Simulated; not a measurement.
# Ba2Cr2S4, a composed functional: a self-consistent calculation at fixed positions

Program: an electronic-structure code (development build), plane waves with its own PAW datasets. The cell matches entry 4321901 of the Crystallography Open Database, at 0.987 times its volume per atom.

## Input

Lengths are in Å, energies in eV and positions fractional. Keys for the starting density, mixing and convergence are left out.

```yaml
crystal:
  lattice:
    - [4.242613, 0.0, 0.0]
    - [0.0, 4.774159, 0.0]
    - [0.0, 0.0, 9.403035]
  atoms:
    - { symbol: Ba, position: [0.25, 0.75, 0.32245] }
    - { symbol: Ba, position: [0.75, 0.25, 0.67755] }
    - { symbol: Cr, position: [0.75, 0.25, 0.0906] }
    - { symbol: Cr, position: [0.25, 0.75, 0.9094] }
    - { symbol: S, position: [0.75, 0.75, 0.0557] }
    - { symbol: S, position: [0.25, 0.25, 0.9443] }
    - { symbol: S, position: [0.75, 0.25, 0.3473] }
    - { symbol: S, position: [0.25, 0.75, 0.6527] }
kpoints:
  mp_grid: { grid: [4, 4, 2], shift: [0.5, 0.5, 0.5] }
magnetization:
  spin_polarized: false
scf:
  occupations: { method: fermi_dirac }
  lower_state_search: "off"
hamiltonian:
  pseudopotentials: { kind: paw }
  xc: { exchange: { rpbe: 0.26, rpw86: 0.74 }, correlation: pbe }
basis:
  ecutwfc: 420
```

## Result

- Free energy: -22440.9246 eV per cell, -2805.1156 eV per atom (its zero depends on the PAW datasets)
- Energy extrapolated to zero smearing: -22440.6997 eV per cell
- Valence electrons: 72
- k-points at the start of the run: 4
- Spin: not polarised

Electrons near each atom are the smooth valence density's integral over a sphere (radii in Å: Ba 1.40, Cr 1.40, S 1.32). The spheres may overlap, only waves up to 11 Å⁻¹ are summed, and the values aren't ionic charges.

| Atom | Electrons |
|---|---|
| Ba 1 | 7.37 |
| Ba 2 | 7.37 |
| Cr 3 | 13.25 |
| Cr 4 | 13.25 |
| S 5 | 5.45 |
| S 6 | 5.45 |
| S 7 | 5.38 |
| S 8 | 5.38 |

Long-wave Fourier components of the smooth valence density, as its integral over the cell times exp(-iG·r), in electrons:

| h k l | d, Å | Re | Im |
|---|---|---|---|
| 0 0 1 | 9.403 | 18.7 | 0.00 |
| 0 0 2 | 4.702 | 5.82 | 0.00 |
| 0 1 1 | 4.257 | -6.14 | 0.00 |
| 0 1 -1 | 4.257 | 6.14 | 0.00 |
| 1 0 1 | 3.867 | 11.4 | 0.00 |
| 1 0 -1 | 3.867 | -11.4 | 0.00 |
| 0 1 2 | 3.350 | -14.6 | 0.00 |
| 0 1 -2 | 3.350 | 14.6 | 0.00 |
| 1 1 0 | 3.171 | 27.0 | 0.00 |
| 1 -1 0 | 3.171 | -27.0 | 0.00 |
| 1 0 2 | 3.150 | 21.7 | 0.00 |
| 1 0 -2 | 3.150 | -21.7 | 0.00 |
| 0 0 3 | 3.134 | 13.0 | 0.00 |
| 1 1 1 | 3.005 | 4.65 | 0.00 |

This state isn't known to be the ground state.
